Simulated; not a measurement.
# ISnAg2Se4, PBE: a self-consistent calculation at fixed positions

Program: an electronic-structure code (development build), plane waves with its own PAW datasets. The cell is a known structure type with other elements put in, at an estimated volume. It was generated, and needn't be a real material.

## Input

Lengths are in Å, energies in eV and positions fractional. Keys for the starting density, mixing and convergence are left out.

```yaml
crystal:
  lattice:
    - [-3.557833, 3.74984, 4.168906]
    - [3.557833, -3.74984, 4.168906]
    - [3.557833, 3.74984, -4.168906]
  atoms:
    - { symbol: I, position: [0.0, 0.0, 0.0] }
    - { symbol: Sn, position: [0.5, 0.5, 0.0] }
    - { symbol: Ag, position: [0.69269, 0.19269, 0.5] }
    - { symbol: Ag, position: [0.30731, 0.80731, 0.5] }
    - { symbol: Se, position: [0.52386, 0.53313, 0.40103] }
    - { symbol: Se, position: [0.1321, 0.12283, 0.59897] }
    - { symbol: Se, position: [0.47614, 0.87717, 0.00927] }
    - { symbol: Se, position: [0.8679, 0.46687, 0.99073] }
kpoints:
  mp_grid: { grid: [3, 4, 4], shift: [0.0, 0.0, 0.0] }
magnetization:
  spin_polarized: false
scf:
  occupations: { method: cold, width: 0.0191 }
  lower_state_search: "off"
hamiltonian:
  pseudopotentials: { kind: paw }
  xc: pbe
basis:
  ecutwfc: 420
```

## Result

- Free energy: -50594.3555 eV per cell, -6324.2944 eV per atom (its zero depends on the PAW datasets)
- Energy extrapolated to zero smearing: -50594.3552 eV per cell
- Valence electrons: 133
- k-points at the start of the run: 26
- Spin: not polarised

Electrons near each atom are the smooth valence density's integral over a sphere (radii in Å: I 1.40, Sn 1.40, Ag 1.40, Se 1.40). The spheres may overlap, only waves up to 11 Å⁻¹ are summed, and the values aren't ionic charges.

| Atom | Electrons |
|---|---|
| I 1 | 14.85 |
| Sn 2 | 12.38 |
| Ag 3 | 17.97 |
| Ag 4 | 17.97 |
| Se 5 | 14.94 |
| Se 6 | 14.94 |
| Se 7 | 14.95 |
| Se 8 | 14.94 |

Long-wave Fourier components of the smooth valence density, as its integral over the cell times exp(-iG·r), in electrons:

| h k l | d, Å | Re | Im |
|---|---|---|---|
| 0 1 -1 | 5.576 | -17.8 | 0.01 |
| 1 0 0 | 5.576 | -17.8 | 0.00 |
| 0 1 0 | 5.413 | 7.13 | 0.00 |
| 1 0 -1 | 5.413 | 7.11 | 0.01 |
| 0 0 1 | 5.162 | -2.40 | 0.00 |
| 1 -1 0 | 5.162 | -2.43 | 0.00 |
| 1 1 -1 | 4.169 | -28.6 | -0.01 |
| 1 -1 1 | 3.750 | 12.1 | 0.01 |
| 1 -1 -1 | 3.558 | 8.18 | 0.00 |
| 0 2 -1 | 3.243 | 37.0 | 34.3 |
| 1 1 0 | 3.243 | 37.0 | -34.3 |
| 1 1 -2 | 3.243 | 37.0 | -34.3 |
| 2 0 -1 | 3.243 | 37.0 | 34.3 |
| 0 1 -2 | 3.082 | 15.6 | 23.7 |

This state isn't known to be the ground state.
